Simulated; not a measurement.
# IrCl, r2SCAN with spin-orbit coupling: a self-consistent calculation at fixed positions

Program: an electronic-structure code (development build), plane waves with its own PAW datasets. The cell is a known structure type with other elements put in, at an estimated volume. It was generated, and needn't be a real material.

## Input

Lengths are in Å, energies in eV and positions fractional. Keys for the starting density, mixing and convergence are left out.

```yaml
crystal:
  lattice:
    - [0.0, 2.984063, 2.984063]
    - [2.984063, 0.0, 2.984063]
    - [2.984063, 2.984063, 0.0]
  atoms:
    - { symbol: Ir, position: [0.0, 0.0, 0.0], spin: 1, spin_axis: [0.70711, 0.70711, 0.0] }
    - { symbol: Cl, position: [0.5, 0.5, 0.5] }
kpoints:
  mp_grid: { grid: [5, 5, 5], shift: [0.0, 0.0, 0.0] }
magnetization:
  noncollinear: true
  spin_orbit: true
scf:
  occupations: { method: fermi_dirac }
hamiltonian:
  pseudopotentials: { kind: paw_fr }
  xc: r2scan
basis:
  ecutwfc: 500
```

## Result

- Free energy: -13003.5290 eV per cell, -6501.7645 eV per atom (its zero depends on the PAW datasets)
- Energy extrapolated to zero smearing: -13003.5046 eV per cell
- Valence electrons: 24
- k-points at the start of the run: 27
- Spin: spinor wavefunctions
- Total spin moment of the cell: about (1.4, 1.4, 0.0) μB

Electrons near each atom are the smooth valence density's integral over a sphere (radii in Å: Ir 1.40, Cl 1.28). The spheres may overlap, only waves up to 11 Å⁻¹ are summed, and the values aren't ionic charges. The spin moments are the program's own, under a smooth weight round each atom that overlaps its neighbours', so an atom can show some of a neighbour's spin and they needn't add up to the total.

| Atom | Electrons | Spin moment (x, y, z), μB |
|---|---|---|
| Ir 1 | 15.28 | 0.99, 0.99, 0.00 |
| Cl 2 | 6.08 | 0.08, 0.08, 0.00 |

Long-wave Fourier components of the smooth valence density, as its integral over the cell times exp(-iG·r), in electrons:

| h k l | d, Å | Re | Im |
|---|---|---|---|
| 0 0 1 | 3.446 | 7.07 | 0.00 |
| 0 1 0 | 3.446 | 7.08 | 0.00 |
| 1 0 0 | 3.446 | 7.08 | 0.00 |
| 1 1 1 | 3.446 | 7.07 | 0.00 |
| 0 1 1 | 2.984 | 13.3 | 0.00 |
| 1 0 1 | 2.984 | 13.3 | 0.00 |
| 1 1 0 | 2.984 | 13.3 | 0.00 |
| 0 1 -1 | 2.110 | 8.07 | 0.00 |
| 1 0 -1 | 2.110 | 8.07 | 0.00 |
| 1 1 2 | 2.110 | 8.07 | 0.00 |
| 1 2 1 | 2.110 | 8.07 | 0.00 |
| 1 -1 0 | 2.110 | 8.08 | 0.00 |
| 2 1 1 | 2.110 | 8.07 | 0.00 |
| 0 1 2 | 1.800 | 3.87 | 0.00 |

This state isn't known to be the ground state.
